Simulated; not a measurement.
# Cr2F11Sr2Rb, r2SCAN: a self-consistent calculation at fixed positions

Program: an electronic-structure code (development build), plane waves with its own PAW datasets. The cell is a known structure type with other elements put in, at an estimated volume. It was generated, and needn't be a real material.

## Input

Lengths are in Å, energies in eV and positions fractional. Keys for the starting density, mixing and convergence are left out.

```yaml
crystal:
  lattice:
    - [0.0, 6.015477, 0.0]
    - [6.015477, 0.0, 0.0]
    - [3.007738, 3.007738, -7.499454]
  atoms:
    - { symbol: Cr, position: [0.6258, 0.6258, 0.7484] }
    - { symbol: Cr, position: [0.3742, 0.3742, 0.2516] }
    - { symbol: F, position: [0.5865, 0.5865, 0.269] }
    - { symbol: F, position: [0.5865, 0.1445, 0.269] }
    - { symbol: F, position: [0.1445, 0.1445, 0.269] }
    - { symbol: F, position: [0.1445, 0.5865, 0.269] }
    - { symbol: F, position: [0.4135, 0.8555, 0.731] }
    - { symbol: F, position: [0.4135, 0.4135, 0.731] }
    - { symbol: F, position: [0.8555, 0.4135, 0.731] }
    - { symbol: F, position: [0.8555, 0.8555, 0.731] }
    - { symbol: F, position: [0.2485, 0.2485, 0.503] }
    - { symbol: F, position: [0.7515, 0.7515, 0.497] }
    - { symbol: F, position: [0.5, 0.5, 0.0] }
    - { symbol: Sr, position: [0.75, 0.25, 0.5] }
    - { symbol: Sr, position: [0.25, 0.75, 0.5] }
    - { symbol: Rb, position: [0.0, 0.0, 0.0] }
kpoints:
  mp_grid: { grid: [3, 3, 3], shift: [0.0, 0.0, 0.0] }
magnetization:
  spin_polarized: false
scf:
  occupations: { method: fermi_dirac }
  lower_state_search: "off"
hamiltonian:
  pseudopotentials: { kind: paw }
  xc: r2scan
basis:
  ecutwfc: 500
```

## Result

- Free energy: -26079.7486 eV per cell, -1629.9843 eV per atom (its zero depends on the PAW datasets)
- Energy extrapolated to zero smearing: -26079.4626 eV per cell
- Valence electrons: 134
- k-points at the start of the run: 6
- Spin: not polarised

Electrons near each atom are the smooth valence density's integral over a sphere (radii in Å: Cr 1.40, F 0.96, Sr 1.40, Rb 1.40). The spheres may overlap, only waves up to 11 Å⁻¹ are summed, and the values aren't ionic charges.

| Atom | Electrons |
|---|---|
| Cr 1 | 14.66 |
| Cr 2 | 14.66 |
| F 3 | 6.75 |
| F 4 | 6.75 |
| F 5 | 6.75 |
| F 6 | 6.75 |
| F 7 | 6.75 |
| F 8 | 6.75 |
| F 9 | 6.75 |
| F 10 | 6.75 |
| F 11 | 6.75 |
| F 12 | 6.75 |
| F 13 | 6.78 |
| Sr 14 | 7.87 |
| Sr 15 | 7.87 |
| Rb 16 | 7.43 |

Long-wave Fourier components of the smooth valence density, as its integral over the cell times exp(-iG·r), in electrons:

| h k l | d, Å | Re | Im |
|---|---|---|---|
| 0 0 1 | 7.500 | -22.6 | 0.00 |
| 0 1 0 | 5.583 | -22.8 | 0.00 |
| 0 1 1 | 5.583 | -22.8 | 0.00 |
| 1 0 0 | 5.583 | -22.8 | 0.00 |
| 1 0 1 | 5.583 | -22.8 | 0.00 |
| 1 1 1 | 4.254 | 35.7 | 0.00 |
| 1 -1 0 | 4.254 | 35.7 | 0.00 |
| 0 1 2 | 3.845 | 21.3 | 0.00 |
| 0 1 -1 | 3.845 | 21.3 | 0.00 |
| 1 0 2 | 3.845 | 21.3 | 0.00 |
| 1 0 -1 | 3.845 | 21.3 | 0.00 |
| 0 0 2 | 3.750 | -33.1 | 0.00 |
| 1 1 2 | 3.700 | 10.1 | 0.00 |
| 1 1 0 | 3.700 | 10.1 | 0.00 |

This state isn't known to be the ground state.
